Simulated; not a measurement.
# Na2Ge2Au2, a composed functional: a self-consistent calculation at fixed positions

Program: an electronic-structure code (development build), plane waves with its own PAW datasets. The cell is strained, with displaced atoms. It was generated, and needn't be a real material.

## Input

Lengths are in Å, energies in eV and positions fractional. Keys for the starting density, mixing and convergence are left out.

```yaml
crystal:
  lattice:
    - [-2.229599, 3.650434, 3.774607]
    - [4.436769, -0.041336, 0.026557]
    - [2.16194, 3.60653, -3.772139]
  atoms:
    - { symbol: Na, position: [0.596434, 0.577156, 0.418336] }
    - { symbol: Na, position: [0.210036, 0.712459, 0.781312] }
    - { symbol: Ge, position: [0.650471, 0.325917, 0.005596] }
    - { symbol: Ge, position: [0.994949, 0.323998, 0.334774] }
    - { symbol: Au, position: [0.202251, 0.008754, 0.200917] }
    - { symbol: Au, position: [0.797733, 0.002796, 0.792357] }
kpoints:
  mp_grid: { grid: [2, 3, 2], shift: [0, 0, 0] }
magnetization:
  spin_polarized: false
scf:
  occupations: { method: fermi_dirac, width: 0.0626 }
hamiltonian:
  pseudopotentials: { kind: paw }
  xc: { preset: r2scan0, exx: 0.106 }
basis:
  ecutwfc: 500
```

## Result

The hybrid ran on the mesh above. Its free energy and density were then corrected to a 4×5×4 mesh, by adding the change that an r2SCAN run showed between the two meshes.

- Free energy: -37908.2712 eV per cell, -6318.0452 eV per atom (its zero depends on the PAW datasets)
- Valence electrons: 84
- k-points at the start of the run: 8
- Spin: not polarised

Electrons near each atom are the smooth valence density's integral over a sphere (radii in Å: Na 1.40, Ge 1.40, Au 1.40). The spheres may overlap, only waves up to 11 Å⁻¹ are summed, and the values aren't ionic charges.

| Atom | Electrons |
|---|---|
| Na 1 | 8.32 |
| Na 2 | 8.32 |
| Ge 3 | 12.99 |
| Ge 4 | 13.00 |
| Au 5 | 17.95 |
| Au 6 | 17.93 |

Long-wave Fourier components of the smooth valence density, as its integral over the cell times exp(-iG·r), in electrons:

| h k l | d, Å | Re | Im |
|---|---|---|---|
| 1 0 0 | 5.241 | 10.0 | 7.09 |
| 0 0 1 | 5.237 | 9.74 | -6.82 |
| 0 1 0 | 3.848 | 10.0 | -10.1 |
| 1 -1 0 | 3.817 | -1.45 | -0.81 |
| 1 -1 -1 | 3.808 | 10.4 | -7.39 |
| 1 0 -1 | 3.786 | 12.0 | 7.50 |
| 0 1 1 | 3.754 | -3.87 | -0.52 |
| 1 0 1 | 3.628 | -19.5 | -1.25 |
| 0 1 -1 | 2.701 | 20.7 | -10.6 |
| 1 1 0 | 2.680 | 19.4 | -9.71 |
| 2 -1 -1 | 2.675 | 19.0 | -9.19 |
| 1 -1 1 | 2.661 | -19.4 | -17.7 |
| 1 -1 -2 | 2.652 | 19.1 | -11.6 |
| 2 -1 0 | 2.648 | -18.9 | 18.7 |

This state isn't known to be the ground state.
